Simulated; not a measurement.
# Zr3Sn, a composed functional: a self-consistent calculation at fixed positions

Program: an electronic-structure code (development build), plane waves with its own PAW datasets. The cell is a known structure type with other elements put in, at an estimated volume. It was generated, and needn't be a real material.

## Input

Lengths are in Å, energies in eV and positions fractional. Keys for the starting density, mixing and convergence are left out.

```yaml
crystal:
  lattice:
    - [4.482501, 0.0, 0.0]
    - [0.0, 4.482501, 0.0]
    - [0.0, 0.0, 4.482501]
  atoms:
    - { symbol: Zr, position: [0.0, 0.5, 0.5] }
    - { symbol: Zr, position: [0.5, 0.0, 0.5] }
    - { symbol: Zr, position: [0.5, 0.5, 0.0] }
    - { symbol: Sn, position: [0.0, 0.0, 0.0] }
kpoints:
  mp_grid: { grid: [2, 2, 2], shift: [0, 0, 0] }
magnetization:
  spin_polarized: false
scf:
  occupations: { method: fermi_dirac }
hamiltonian:
  pseudopotentials: { kind: paw }
  xc:
    exchange: pbe
    correlation: pbe
    exx: { coeff: 0.184, omega: 0.283 }
basis:
  ecutwfc: 420
```

## Result

The hybrid ran on the mesh above. Its free energy and density were then corrected to a 4×4×4 mesh, by adding the change that a PBE run showed between the two meshes.

- Free energy: -18585.2876 eV per cell, -4646.3219 eV per atom (its zero depends on the PAW datasets)
- Valence electrons: 50
- k-points at the start of the run: 4
- Spin: not polarised

Electrons near each atom are the smooth valence density's integral over a sphere (radii in Å: Zr 1.40, Sn 1.40). The spheres may overlap, only waves up to 11 Å⁻¹ are summed, and the values aren't ionic charges.

| Atom | Electrons |
|---|---|
| Zr 1 | 10.04 |
| Zr 2 | 10.04 |
| Zr 3 | 10.04 |
| Sn 4 | 12.41 |

Long-wave Fourier components of the smooth valence density, as the integral over the cell of the density times exp(-iG·r), in electrons:

| h k l | d, Å | Re | Im |
|---|---|---|---|
| 0 0 1 | 4.482 | 2.16 | 0.00 |
| 0 1 0 | 4.482 | 2.16 | 0.00 |
| 1 0 0 | 4.482 | 2.16 | 0.00 |
| 0 1 1 | 3.170 | 2.39 | 0.00 |
| 0 1 -1 | 3.170 | 2.39 | 0.00 |
| 1 0 1 | 3.170 | 2.39 | 0.00 |
| 1 0 -1 | 3.170 | 2.39 | 0.00 |
| 1 1 0 | 3.170 | 2.39 | 0.00 |
| 1 -1 0 | 3.170 | 2.39 | 0.00 |
| 1 1 1 | 2.588 | 21.6 | 0.00 |
| 1 1 -1 | 2.588 | 21.6 | 0.00 |
| 1 -1 1 | 2.588 | 21.6 | 0.00 |
| 1 -1 -1 | 2.588 | 21.6 | 0.00 |
| 0 0 2 | 2.241 | 17.6 | 0.00 |

This state isn't known to be the ground state.
